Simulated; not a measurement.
# Ba6Pb2O2, Hartree-Fock: a self-consistent calculation at fixed positions

Program: an electronic-structure code (development build), plane waves with its own PAW datasets. The cell is strained, with displaced atoms. It was generated, and needn't be a real material.

## Input

Lengths are in Å, energies in eV and positions fractional. Keys for the starting density, mixing and convergence are left out.

```yaml
crystal:
  lattice:
    - [-0.004316, 7.530817, -0.023438]
    - [7.559119, -0.004316, -0.007665]
    - [3.782822, 3.779824, -5.375889]
  atoms:
    - { symbol: Ba, position: [0.248043, 0.243877, 0.493141] }
    - { symbol: Ba, position: [0.796472, 0.790594, 0.459219] }
    - { symbol: Ba, position: [0.239091, 0.242649, 0.996727] }
    - { symbol: Ba, position: [0.250363, 0.759234, 0.006299] }
    - { symbol: Ba, position: [0.726028, 0.726151, 0.07513] }
    - { symbol: Ba, position: [0.766513, 0.215807, 0.979037] }
    - { symbol: Pb, position: [0.1995, 0.782287, 0.519088] }
    - { symbol: Pb, position: [0.759076, 0.286559, 0.476543] }
    - { symbol: O, position: [0.975045, 0.973993, 0.019736] }
    - { symbol: O, position: [0.480988, 0.498497, 0.990346] }
kpoints:
  mp_grid: { grid: [2, 2, 2], shift: [0, 0, 0] }
magnetization:
  spin_polarized: false
scf:
  occupations: { method: fermi_dirac }
hamiltonian:
  pseudopotentials: { kind: paw }
  xc: hf
basis:
  ecutwfc: 420
```

## Result

The hybrid ran on the mesh above. Its free energy and density were then corrected to a 3×3×4 mesh, by adding the change that a PBE run showed between the two meshes.

- Free energy: -59961.4266 eV per cell, -5996.1427 eV per atom (its zero depends on the PAW datasets)
- Valence electrons: 100
- k-points at the start of the run: 8
- Spin: not polarised

Electrons near each atom are the smooth valence density's integral over a sphere (radii in Å: Ba 1.40, Pb 1.40, O 0.95). The spheres may overlap, only waves up to 11 Å⁻¹ are summed, and the values aren't ionic charges.

| Atom | Electrons |
|---|---|
| Ba 1 | 7.35 |
| Ba 2 | 7.41 |
| Ba 3 | 7.36 |
| Ba 4 | 7.36 |
| Ba 5 | 7.41 |
| Ba 6 | 7.38 |
| Pb 7 | 12.22 |
| Pb 8 | 12.22 |
| O 9 | 5.91 |
| O 10 | 5.73 |

Long-wave Fourier components of the smooth valence density, as its integral over the cell times exp(-iG·r), in electrons:

| h k l | d, Å | Re | Im |
|---|---|---|---|
| 0 1 1 | 6.184 | 2.48 | 0.41 |
| 1 0 1 | 6.180 | 0.50 | -1.44 |
| 0 1 0 | 6.172 | 2.89 | 0.88 |
| 1 0 0 | 6.144 | 6.72 | 0.45 |
| 0 0 1 | 5.360 | 1.10 | -4.95 |
| 1 -1 0 | 5.338 | 3.58 | -5.69 |
| 1 1 1 | 5.332 | 1.05 | 3.79 |
| 1 1 2 | 3.791 | 20.3 | 3.30 |
| 1 -1 1 | 3.788 | 18.1 | 4.57 |
| 0 2 1 | 3.780 | 18.7 | -8.25 |
| 1 -1 -1 | 3.777 | 18.2 | 12.2 |
| 1 1 0 | 3.769 | 20.0 | 1.31 |
| 2 0 1 | 3.765 | 18.1 | 6.93 |
| 1 0 2 | 3.236 | 0.55 | -3.12 |

This state isn't known to be the ground state.
